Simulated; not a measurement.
# K2S8Ce2Si2, a composed functional: a self-consistent calculation at fixed positions

Program: an electronic-structure code (development build), plane waves with its own PAW datasets. The cell is a slab in vacuum. It was generated, and needn't be a real material.

## Input

Lengths are in Å, energies in eV and positions fractional. Keys for the starting density, mixing and convergence are left out.

```yaml
crystal:
  lattice:
    - [8.576247, 0.0, 0.0]
    - [-1.941275, 6.145137, 0.0]
    - [0.0, 0.0, 16.080399]
  atoms:
    - { symbol: K, position: [0.934643, 0.723558, 0.247561] }
    - { symbol: K, position: [0.073373, 0.261278, 0.052051] }
    - { symbol: S, position: [0.278521, 0.989065, 0.146567] }
    - { symbol: S, position: [0.742879, 0.993147, 0.3576] }
    - { symbol: S, position: [0.728774, 0.007119, 0.151074] }
    - { symbol: S, position: [0.271108, 0.997767, 0.357295] }
    - { symbol: Ce, position: [0.445572, 0.76176, 0.248709] }
    - { symbol: Ce, position: [0.553452, 0.233981, 0.045534] }
    - { symbol: Si, position: [0.309919, 0.209046, 0.250869] }
    - { symbol: Si, position: [0.67964, 0.789756, 0.046545] }
    - { symbol: S, position: [0.169459, 0.409284, 0.246321] }
    - { symbol: S, position: [0.84823, 0.595973, 0.045948] }
    - { symbol: S, position: [0.566129, 0.369749, 0.246838] }
    - { symbol: S, position: [0.444019, 0.602147, 0.0469] }
kpoints:
  mp_grid: { grid: [3, 3, 1], shift: [0.0, 0.0, 0.0] }
magnetization:
  spin_polarized: false
scf:
  occupations: { method: fermi_dirac, width: 0.0254 }
  lower_state_search: "off"
hamiltonian:
  pseudopotentials: { kind: paw }
  xc:
    exchange: { pbe: { weight: 1.0, kappa: 0.839, mu: 0.1503 } }
    correlation: pbe
basis:
  ecutwfc: 420
```

## Result

- Free energy: -24413.0401 eV per cell, -1743.7886 eV per atom (its zero depends on the PAW datasets)
- Energy extrapolated to zero smearing: -24413.0084 eV per cell
- Valence electrons: 98
- k-points at the start of the run: 5
- Spin: not polarised

Electrons near each atom are the smooth valence density's integral over a sphere (radii in Å: K 1.40, S 1.32, Ce 1.40, Si 1.40). The spheres may overlap, only waves up to 11 Å⁻¹ are summed, and the values aren't ionic charges.

| Atom | Electrons |
|---|---|
| K 1 | 7.82 |
| K 2 | 7.81 |
| S 3 | 5.45 |
| S 4 | 4.96 |
| S 5 | 5.38 |
| S 6 | 5.29 |
| Ce 7 | 9.21 |
| Ce 8 | 9.26 |
| Si 9 | 4.26 |
| Si 10 | 3.92 |
| S 11 | 5.50 |
| S 12 | 5.34 |
| S 13 | 5.34 |
| S 14 | 5.49 |

Long-wave Fourier components of the smooth valence density, as its integral over the cell times exp(-iG·r), in electrons:

| h k l | d, Å | Re | Im |
|---|---|---|---|
| 0 0 1 | 16.080 | 33.9 | -65.0 |
| 1 0 0 | 8.178 | -14.2 | -0.13 |
| 0 0 2 | 8.040 | -11.1 | -18.9 |
| 1 0 1 | 7.289 | -9.79 | 13.7 |
| 1 0 -1 | 7.289 | -1.64 | -4.06 |
| 0 1 0 | 6.145 | 5.59 | 0.08 |
| 1 -1 0 | 5.828 | 3.41 | -0.44 |
| 0 1 1 | 5.740 | -2.37 | -13.3 |
| 0 1 -1 | 5.740 | -12.1 | -0.73 |
| 1 0 2 | 5.733 | 2.98 | 11.5 |
| 1 0 -2 | 5.733 | -0.76 | 5.72 |
| 1 -1 1 | 5.479 | 2.65 | -1.61 |
| 1 -1 -1 | 5.479 | 2.93 | 1.00 |
| 0 0 3 | 5.360 | 15.6 | -1.58 |

This state isn't known to be the ground state.
